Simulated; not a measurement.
# Pt2Cl4, a composed functional: a self-consistent calculation at fixed positions

Program: an electronic-structure code (development build), plane waves with its own PAW datasets. The cell is a known structure type with other elements put in, at an estimated volume. It was generated, and needn't be a real material.

## Input

Lengths are in Å, energies in eV and positions fractional. Keys for the starting density, mixing and convergence are left out.

```yaml
crystal:
  lattice:
    - [3.860679, 0.0, 0.0]
    - [0.0, 3.384427, 0.0]
    - [0.0, 0.0, 11.146317]
  atoms:
    - { symbol: Pt, position: [0.0, 0.5, 0.0] }
    - { symbol: Pt, position: [0.5, 0.0, 0.5] }
    - { symbol: Cl, position: [0.173, 0.0, 0.132] }
    - { symbol: Cl, position: [0.327, 0.5, 0.632] }
    - { symbol: Cl, position: [0.673, 0.5, 0.368] }
    - { symbol: Cl, position: [0.827, 0.0, 0.868] }
kpoints:
  mp_grid: { grid: [5, 5, 2], shift: [0.5, 0.0, 0.0] }
magnetization:
  spin_polarized: false
scf:
  occupations: { method: fermi_dirac }
  lower_state_search: "off"
hamiltonian:
  pseudopotentials: { kind: paw }
  xc:
    exchange: { pbe: { weight: 1.0, kappa: 0.68, mu: 0.1899 } }
    correlation: lda
basis:
  ecutwfc: 420
```

## Result

- Free energy: -29491.3359 eV per cell, -4915.2227 eV per atom (its zero depends on the PAW datasets)
- Energy extrapolated to zero smearing: -29491.3342 eV per cell
- Valence electrons: 64
- k-points at the start of the run: 18
- Spin: not polarised

Electrons near each atom are the smooth valence density's integral over a sphere (radii in Å: Pt 1.40, Cl 1.28). The spheres may overlap, only waves up to 11 Å⁻¹ are summed, and the values aren't ionic charges.

| Atom | Electrons |
|---|---|
| Pt 1 | 17.02 |
| Pt 2 | 17.02 |
| Cl 3 | 6.29 |
| Cl 4 | 6.29 |
| Cl 5 | 6.29 |
| Cl 6 | 6.29 |

Long-wave Fourier components of the smooth valence density, as its integral over the cell times exp(-iG·r), in electrons:

| h k l | d, Å | Re | Im |
|---|---|---|---|
| 0 0 2 | 5.573 | 28.6 | 0.00 |
| 1 0 1 | 3.648 | 30.4 | 0.00 |
| 1 0 -1 | 3.648 | 30.4 | 0.00 |
| 0 1 1 | 3.238 | -12.8 | 0.00 |
| 0 1 -1 | 3.238 | -12.8 | 0.00 |
| 1 0 2 | 3.174 | -12.8 | 0.00 |
| 1 0 -2 | 3.174 | 12.8 | 0.00 |
| 0 0 4 | 2.787 | 8.02 | 0.00 |
| 1 0 3 | 2.677 | 14.9 | 0.00 |
| 1 0 -3 | 2.677 | 14.9 | 0.00 |
| 1 1 0 | 2.545 | -13.3 | 0.00 |
| 1 -1 0 | 2.545 | -13.3 | 0.00 |
| 0 1 3 | 2.502 | -26.3 | 0.00 |
| 0 1 -3 | 2.502 | -26.3 | 0.00 |

This state isn't known to be the ground state.
